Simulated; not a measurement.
# Ho2Ni4, PBE: a self-consistent calculation at fixed positions

Program: an electronic-structure code (development build), plane waves with its own PAW datasets. The cell matches entry 1538295 of the Crystallography Open Database, at 1.038 times its volume per atom.

## Input

Lengths are in Å, energies in eV and positions fractional. Keys for the starting density, mixing and convergence are left out.

```yaml
crystal:
  lattice:
    - [0.0, 3.61010482, 3.61010482]
    - [3.61010482, 0.0, 3.61010482]
    - [3.61010482, 3.61010482, 0.0]
  atoms:
    - { symbol: Ho, position: [0.0, 0.0, 0.0], spin: 4.0 }
    - { symbol: Ho, position: [0.25, 0.25, 0.25], spin: 4.0 }
    - { symbol: Ni, position: [0.625, 0.625, 0.625], spin: 2.0 }
    - { symbol: Ni, position: [0.125, 0.625, 0.625], spin: 2.0 }
    - { symbol: Ni, position: [0.625, 0.625, 0.125], spin: 2.0 }
    - { symbol: Ni, position: [0.625, 0.125, 0.625], spin: 2.0 }
kpoints:
  mp_grid: { grid: [4, 4, 4], shift: [0.0, 0.0, 0.0] }
magnetization:
  spin_polarized: true
scf:
  occupations: { method: fermi_dirac }
hamiltonian:
  pseudopotentials: { kind: paw }
  xc: pbe
basis:
  ecutwfc: 420
```

## Result

- Free energy: -45999.9686 eV per cell, -7666.6614 eV per atom (its zero depends on the PAW datasets)
- Energy extrapolated to zero smearing: -45999.8309 eV per cell
- Valence electrons: 114
- k-points at the start of the run: 36 (the crystal's symmetry wasn't imposed)
- Spin: collinear
- Total spin moment of the cell: about 7.4 μB

Electrons near each atom are the smooth valence density's integral over a sphere (radii in Å: Ho 1.40, Ni 1.38). The spheres may overlap, only waves up to 11 Å⁻¹ are summed, and the values aren't ionic charges. The spin moments are the program's own, from other spheres that don't overlap.

| Atom | Electrons | Spin moment, μB |
|---|---|---|
| Ho 1 | 18.99 | 3.62 |
| Ho 2 | 18.99 | 3.62 |
| Ni 3 | 17.69 | 0.04 |
| Ni 4 | 17.69 | 0.04 |
| Ni 5 | 17.68 | 0.05 |
| Ni 6 | 17.69 | 0.04 |

Long-wave Fourier components of the smooth valence density, as its integral over the cell times exp(-iG·r), in electrons:

| h k l | d, Å | Re | Im |
|---|---|---|---|
| 0 0 1 | 4.169 | -5.63 | 5.63 |
| 0 1 0 | 4.169 | -5.63 | 5.63 |
| 1 0 0 | 4.169 | -5.63 | 5.63 |
| 1 1 1 | 4.169 | -5.63 | -5.63 |
| 0 1 -1 | 2.553 | 23.8 | 0.00 |
| 1 0 -1 | 2.553 | 23.8 | 0.00 |
| 1 1 2 | 2.553 | 23.8 | 0.00 |
| 1 2 1 | 2.553 | 23.8 | 0.00 |
| 1 -1 0 | 2.553 | 23.8 | 0.00 |
| 2 1 1 | 2.553 | 23.8 | 0.00 |
| 1 2 2 | 2.177 | 26.1 | -26.1 |
| 2 1 2 | 2.177 | 26.1 | -26.1 |
| 0 1 2 | 2.177 | 26.1 | 26.1 |
| 0 2 1 | 2.177 | 26.1 | 26.1 |

This state isn't known to be the ground state. An open f shell has many self-consistent states, and a run often ends in a higher one.
